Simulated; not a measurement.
# Cd2V4O8, PBE +U: a self-consistent calculation at fixed positions

Program: an electronic-structure code (development build), plane waves with its own PAW datasets. The cell is a known structure type with other elements put in, at an estimated volume. It was generated, and needn't be a real material.

## Input

Lengths are in Å, energies in eV and positions fractional. Keys for the starting density, mixing and convergence are left out.

```yaml
crystal:
  lattice:
    - [0.0, 4.33323522, 4.33323522]
    - [4.33323522, 0.0, 4.33323522]
    - [4.33323522, 4.33323522, 0.0]
  atoms:
    - { symbol: Cd, position: [0.0, 0.0, 0.0] }
    - { symbol: Cd, position: [0.25, 0.25, 0.25] }
    - { symbol: V, position: [0.625, 0.625, 0.625] }
    - { symbol: V, position: [0.125, 0.625, 0.625] }
    - { symbol: V, position: [0.625, 0.625, 0.125] }
    - { symbol: V, position: [0.625, 0.125, 0.625] }
    - { symbol: O, position: [0.376, 0.376, 0.376] }
    - { symbol: O, position: [0.378, 0.874, 0.874] }
    - { symbol: O, position: [0.376, 0.376, 0.872] }
    - { symbol: O, position: [0.874, 0.378, 0.874] }
    - { symbol: O, position: [0.872, 0.376, 0.376] }
    - { symbol: O, position: [0.874, 0.874, 0.874] }
    - { symbol: O, position: [0.376, 0.872, 0.376] }
    - { symbol: O, position: [0.874, 0.874, 0.378] }
kpoints:
  mp_grid: { grid: [4, 4, 4], shift: [0.0, 0.0, 0.0] }
magnetization:
  spin_polarized: true
scf:
  occupations: { method: cold, width: 0.0198 }
hamiltonian:
  pseudopotentials: { kind: paw }
  xc: pbe
  hubbard:
    projectors: all-electron-ortho-atomic
    sites: [{ species: V, l: d, u_eff: 5.39 }]
basis:
  ecutwfc: 420
```

## Result

- Free energy: -32685.5446 eV per cell, -2334.6818 eV per atom (its zero depends on the PAW datasets)
- Energy extrapolated to zero smearing: -32685.5446 eV per cell
- Valence electrons: 140
- k-points at the start of the run: 36 (the crystal's symmetry wasn't imposed)
- Spin: collinear
- Total spin moment of the cell: about 0.0 μB

Electrons near each atom are the smooth valence density's integral over a sphere (radii in Å: Cd 1.40, V 1.40, O 0.95). The spheres may overlap, only waves up to 11 Å⁻¹ are summed, and the values aren't ionic charges. The spin moments are the program's own, from other spheres that don't overlap.

| Atom | Electrons | Spin moment, μB |
|---|---|---|
| Cd 1 | 20.03 | 0.00 |
| Cd 2 | 20.03 | 0.00 |
| V 3 | 12.04 | 1.68 |
| V 4 | 12.04 | -1.68 |
| V 5 | 12.05 | 1.68 |
| V 6 | 12.05 | -1.68 |
| O 7 | 5.77 | 0.03 |
| O 8 | 5.77 | -0.03 |
| O 9 | 5.77 | 0.01 |
| O 10 | 5.77 | -0.01 |
| O 11 | 5.77 | -0.03 |
| O 12 | 5.77 | 0.03 |
| O 13 | 5.77 | -0.01 |
| O 14 | 5.77 | 0.01 |

Long-wave Fourier components of the smooth valence density, as its integral over the cell times exp(-iG·r), in electrons:

| h k l | d, Å | Re | Im |
|---|---|---|---|
| 0 0 1 | 5.004 | 1.68 | -1.68 |
| 0 1 0 | 5.004 | 1.68 | -1.68 |
| 1 0 0 | 5.004 | 1.68 | -1.68 |
| 1 1 1 | 5.004 | 1.68 | 1.68 |
| 1 2 1 | 3.064 | 27.3 | 0.00 |
| 2 1 1 | 3.064 | 27.4 | 0.00 |
| 0 1 -1 | 3.064 | 27.4 | 0.00 |
| 1 0 -1 | 3.064 | 27.3 | 0.00 |
| 1 1 2 | 3.064 | 27.3 | 0.00 |
| 1 -1 0 | 3.064 | 27.3 | 0.00 |
| 0 1 2 | 2.613 | 22.5 | 22.5 |
| 0 2 1 | 2.613 | 22.5 | 22.5 |
| 1 0 2 | 2.613 | 22.5 | 22.5 |
| 1 1 -1 | 2.613 | 22.5 | -22.5 |

This state isn't known to be the ground state.
